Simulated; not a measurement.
# KAlSe2O8, PBE: a self-consistent calculation at fixed positions

Program: an electronic-structure code (development build), plane waves with its own PAW datasets. The cell is a known structure type with other elements put in, then strained and with its atoms displaced. It was generated, and needn't be a real material.

## Input

Lengths are in Å, energies in eV and positions fractional. Keys for the starting density, mixing and convergence are left out.

```yaml
crystal:
  lattice:
    - [4.89497, -0.012585, -0.015679]
    - [-2.458384, 4.251169, 0.001334]
    - [-0.026521, -0.012706, 8.275533]
  atoms:
    - { symbol: K, position: [0.992276, 0.006714, 0.002636] }
    - { symbol: Al, position: [0.012778, 0.008436, 0.500709] }
    - { symbol: Se, position: [0.337195, 0.666803, 0.220271] }
    - { symbol: Se, position: [0.674127, 0.32846, 0.77774] }
    - { symbol: O, position: [0.331898, 0.679536, 0.019693] }
    - { symbol: O, position: [0.679435, 0.320337, 0.983556] }
    - { symbol: O, position: [0.335734, 0.348182, 0.313492] }
    - { symbol: O, position: [0.662078, 0.987792, 0.320779] }
    - { symbol: O, position: [0.030432, 0.676037, 0.315248] }
    - { symbol: O, position: [0.349457, 0.333274, 0.687604] }
    - { symbol: O, position: [0.978619, 0.664278, 0.681518] }
    - { symbol: O, position: [0.671927, 0.999011, 0.689453] }
kpoints:
  mp_grid: { grid: [4, 4, 2], shift: [0.0, 0.5, 0.0] }
magnetization:
  spin_polarized: false
scf:
  occupations: { method: fermi_dirac }
  lower_state_search: "off"
hamiltonian:
  pseudopotentials: { kind: paw }
  xc: pbe
basis:
  ecutwfc: 420
```

## Result

- Free energy: -17544.1513 eV per cell, -1462.0126 eV per atom (its zero depends on the PAW datasets)
- Energy extrapolated to zero smearing: -17544.1511 eV per cell
- Valence electrons: 92
- k-points at the start of the run: 16
- Spin: not polarised

Electrons near each atom are the smooth valence density's integral over a sphere (radii in Å: K 1.40, Al 1.40, Se 1.40, O 0.95). The spheres may overlap, only waves up to 11 Å⁻¹ are summed, and the values aren't ionic charges.

| Atom | Electrons |
|---|---|
| K 1 | 7.87 |
| Al 2 | 1.57 |
| Se 3 | 17.17 |
| Se 4 | 16.84 |
| O 5 | 5.68 |
| O 6 | 5.63 |
| O 7 | 5.65 |
| O 8 | 5.62 |
| O 9 | 5.67 |
| O 10 | 5.63 |
| O 11 | 5.63 |
| O 12 | 5.61 |

Long-wave Fourier components of the smooth valence density, as its integral over the cell times exp(-iG·r), in electrons:

| h k l | d, Å | Re | Im |
|---|---|---|---|
| 0 0 1 | 8.275 | 8.85 | -0.11 |
| 1 -1 0 | 4.250 | -11.6 | 1.65 |
| 0 1 0 | 4.245 | -9.42 | 0.32 |
| 1 0 0 | 4.231 | -10.3 | 0.90 |
| 0 0 2 | 4.138 | -27.1 | -0.32 |
| 1 -1 -1 | 3.787 | -24.9 | 1.15 |
| 0 1 -1 | 3.782 | -23.1 | -1.13 |
| 1 0 -1 | 3.778 | 22.0 | -0.23 |
| 1 -1 1 | 3.774 | 19.2 | 0.83 |
| 0 1 1 | 3.772 | 21.2 | -0.20 |
| 1 0 1 | 3.756 | -24.4 | 0.84 |
| 1 -1 -2 | 2.971 | 3.30 | 1.07 |
| 1 0 -2 | 2.969 | 18.5 | 0.17 |
| 0 1 -2 | 2.967 | 3.30 | -0.70 |

This state isn't known to be the ground state.
